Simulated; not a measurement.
# Mg2CaBi2, a composed functional: a self-consistent calculation at fixed positions

Program: an electronic-structure code (development build), plane waves with its own PAW datasets. The cell is a crystal's, with a point defect. It was generated, and needn't be a real material.

## Input

Lengths are in Å, energies in eV and positions fractional. Keys for the starting density, mixing and convergence are left out.

```yaml
crystal:
  lattice:
    - [4.746055, -0.006065, 0.029282]
    - [-2.37828, 4.0161, 0.057033]
    - [0.047431, 0.134057, 7.68468]
  atoms:
    - { symbol: Mg, position: [0.936178, 0.932025, 0.017893] }
    - { symbol: Ca, position: [0.308165, 0.680376, 0.654019] }
    - { symbol: Mg, position: [0.666116, 0.378806, 0.380224] }
    - { symbol: Bi, position: [0.435986, 0.703779, 0.219682] }
    - { symbol: Bi, position: [0.741326, 0.430899, 0.78768] }
kpoints:
  mp_grid: { grid: [3, 3, 1], shift: [0, 0, 0] }
magnetization:
  spin_polarized: false
scf:
  occupations: { method: fermi_dirac }
hamiltonian:
  pseudopotentials: { kind: paw }
  xc:
    exchange: pbe
    correlation: pbe
    exx: { coeff: 0.429, omega: 0.102 }
basis:
  ecutwfc: 420
```

## Result

The hybrid ran on the mesh above. Its free energy and density were then corrected to a 5×5×3 mesh, by adding the change that a PBE run showed between the two meshes.

- Free energy: -30473.6815 eV per cell, -6094.7363 eV per atom (its zero depends on the PAW datasets)
- Valence electrons: 60
- k-points at the start of the run: 5
- Spin: not polarised

Electrons near each atom are the smooth valence density's integral over a sphere (radii in Å: Mg 1.40, Ca 1.40, Bi 1.40). The spheres may overlap, only waves up to 11 Å⁻¹ are summed, and the values aren't ionic charges.

| Atom | Electrons |
|---|---|
| Mg 1 | 8.85 |
| Ca 2 | 8.59 |
| Mg 3 | 8.89 |
| Bi 4 | 13.12 |
| Bi 5 | 13.20 |

Long-wave Fourier components of the smooth valence density, as its integral over the cell times exp(-iG·r), in electrons:

| h k l | d, Å | Re | Im |
|---|---|---|---|
| 0 0 1 | 7.681 | 3.15 | -0.18 |
| 1 -1 0 | 4.090 | -3.76 | -2.23 |
| 1 0 0 | 4.079 | -9.44 | 9.97 |
| 0 1 0 | 4.011 | -13.8 | 9.61 |
| 0 0 2 | 3.840 | -12.7 | 0.71 |
| 1 0 1 | 3.646 | 6.02 | 11.3 |
| 1 -1 -1 | 3.621 | 1.14 | 8.04 |
| 0 1 1 | 3.608 | 14.7 | -0.59 |
| 1 -1 1 | 3.599 | 19.3 | -3.41 |
| 1 0 -1 | 3.561 | 12.3 | -5.07 |
| 0 1 -1 | 3.505 | 5.09 | 9.28 |
| 1 0 2 | 2.837 | -1.11 | 0.20 |
| 0 1 2 | 2.824 | 28.3 | -9.39 |
| 1 -1 -2 | 2.810 | -5.00 | -2.08 |

This state isn't known to be the ground state.
